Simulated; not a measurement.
# B2FeS4, r2SCAN: a self-consistent calculation at fixed positions

Program: an electronic-structure code (development build), plane waves with its own PAW datasets. The cell is a known structure type with other elements put in, then strained and with its atoms displaced. It was generated, and needn't be a real material.

## Input

Lengths are in Å, energies in eV and positions fractional. Keys for the starting density, mixing and convergence are left out.

```yaml
crystal:
  lattice:
    - [0.082275, 5.113923, -0.064248]
    - [5.134948, 0.082275, 0.002472]
    - [2.606378, 2.656136, -4.698405]
  atoms:
    - { symbol: B, position: [0.489066, 0.491465, 0.036909] }
    - { symbol: B, position: [0.742281, 0.246775, 0.519375] }
    - { symbol: Fe, position: [0.995231, 0.027531, 0.969063] }
    - { symbol: S, position: [0.401104, 0.435484, 0.73878] }
    - { symbol: S, position: [0.575236, 0.127978, 0.309197] }
    - { symbol: S, position: [0.841366, 0.879727, 0.722255] }
    - { symbol: S, position: [0.173511, 0.646455, 0.292339] }
kpoints:
  mp_grid: { grid: [4, 4, 4], shift: [0.5, 0.5, 0.0] }
magnetization:
  spin_polarized: true
  magnetic_field: 13.66
scf:
  occupations: { method: fermi_dirac }
hamiltonian:
  pseudopotentials: { kind: paw }
  xc: r2scan
basis:
  ecutwfc: 500
```

## Result

- Free energy: -8422.8135 eV per cell, -1203.2591 eV per atom (its zero depends on the PAW datasets)
- Energy extrapolated to zero smearing: -8422.8091 eV per cell
- Valence electrons: 46
- k-points at the start of the run: 32
- Spin: collinear
- Total spin moment of the cell: about 4.0 μB

Electrons near each atom are the smooth valence density's integral over a sphere (radii in Å: B 1.15, Fe 1.40, S 1.32). The spheres may overlap, only waves up to 11 Å⁻¹ are summed, and the values aren't ionic charges. The spin moments are the program's own, from other spheres that don't overlap.

| Atom | Electrons | Spin moment, μB |
|---|---|---|
| B 1 | 2.57 | 0.01 |
| B 2 | 2.53 | 0.02 |
| Fe 3 | 15.20 | 3.35 |
| S 4 | 5.33 | 0.05 |
| S 5 | 5.37 | 0.04 |
| S 6 | 5.49 | 0.03 |
| S 7 | 5.23 | 0.05 |

Long-wave Fourier components of the smooth valence density, as its integral over the cell times exp(-iG·r), in electrons:

| h k l | d, Å | Re | Im |
|---|---|---|---|
| 0 0 1 | 4.666 | 9.55 | 2.74 |
| 1 0 1 | 4.531 | 8.87 | 1.63 |
| 0 1 0 | 4.501 | 10.9 | -2.82 |
| 0 1 1 | 4.495 | 10.3 | 1.32 |
| 1 0 0 | 4.436 | 8.49 | 1.40 |
| 1 1 1 | 3.681 | 12.2 | -1.57 |
| 1 -1 0 | 3.565 | 12.1 | 3.47 |
| 1 1 2 | 2.914 | 10.2 | -6.10 |
| 1 1 0 | 2.867 | 14.4 | 7.57 |
| 1 -1 1 | 2.858 | 11.8 | 13.0 |
| 1 -1 -1 | 2.808 | 15.2 | -8.09 |
| 1 0 2 | 2.687 | 10.8 | 4.99 |
| 0 1 -1 | 2.662 | 8.84 | -2.81 |
| 0 1 2 | 2.659 | 10.2 | 1.06 |

This state isn't known to be the ground state.
